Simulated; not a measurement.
# F6Ga2, PBE: a self-consistent calculation at fixed positions

Program: an electronic-structure code (development build), plane waves with its own PAW datasets. The cell is a known structure type with other elements put in, at an estimated volume. It was generated, and needn't be a real material.

## Input

Lengths are in Å, energies in eV and positions fractional. Keys for the starting density, mixing and convergence are left out.

```yaml
crystal:
  lattice:
    - [4.515096, 0.0, 0.0]
    - [0.0, 4.515096, 0.0]
    - [0.0, 0.0, 4.515096]
  atoms:
    - { symbol: F, position: [0.25, 0.0, 0.5] }
    - { symbol: F, position: [0.5, 0.75, 0.0] }
    - { symbol: F, position: [0.75, 0.0, 0.5] }
    - { symbol: F, position: [0.5, 0.25, 0.0] }
    - { symbol: F, position: [0.0, 0.5, 0.75] }
    - { symbol: F, position: [0.0, 0.5, 0.25] }
    - { symbol: Ga, position: [0.0, 0.0, 0.0] }
    - { symbol: Ga, position: [0.5, 0.5, 0.5] }
kpoints:
  mp_grid: { grid: [4, 4, 4], shift: [0.5, 0.5, 0.5] }
magnetization:
  spin_polarized: false
scf:
  occupations: { method: fermi_dirac }
  lower_state_search: "off"
hamiltonian:
  pseudopotentials: { kind: paw }
  xc: pbe
basis:
  ecutwfc: 420
```

## Result

- Free energy: -12410.1877 eV per cell, -1551.2735 eV per atom (its zero depends on the PAW datasets)
- Energy extrapolated to zero smearing: -12410.1437 eV per cell
- Valence electrons: 68
- k-points at the start of the run: 4
- Spin: not polarised

Electrons near each atom are the smooth valence density's integral over a sphere (radii in Å: F 0.96, Ga 1.40). The spheres may overlap, only waves up to 11 Å⁻¹ are summed, and the values aren't ionic charges.

| Atom | Electrons |
|---|---|
| F 1 | 6.57 |
| F 2 | 6.57 |
| F 3 | 6.57 |
| F 4 | 6.57 |
| F 5 | 6.57 |
| F 6 | 6.57 |
| Ga 7 | 11.09 |
| Ga 8 | 11.09 |

Long-wave Fourier components of the smooth valence density, as its integral over the cell times exp(-iG·r), in electrons:

| h k l | d, Å | Re | Im |
|---|---|---|---|
| 0 1 1 | 3.193 | 6.92 | 0.00 |
| 0 1 -1 | 3.193 | 6.92 | 0.00 |
| 1 0 1 | 3.193 | 6.92 | 0.00 |
| 1 0 -1 | 3.193 | 6.92 | 0.00 |
| 1 1 0 | 3.193 | 6.92 | 0.00 |
| 1 -1 0 | 3.193 | 6.92 | 0.00 |
| 0 0 2 | 2.257 | 24.0 | 0.00 |
| 0 2 0 | 2.257 | 24.0 | 0.00 |
| 2 0 0 | 2.257 | 24.0 | 0.00 |
| 0 1 2 | 2.019 | 15.9 | 0.00 |
| 0 1 -2 | 2.019 | 15.9 | 0.00 |
| 0 2 1 | 2.019 | -15.9 | 0.00 |
| 0 2 -1 | 2.019 | -15.9 | 0.00 |
| 1 0 2 | 2.019 | -15.9 | 0.00 |

This state isn't known to be the ground state.
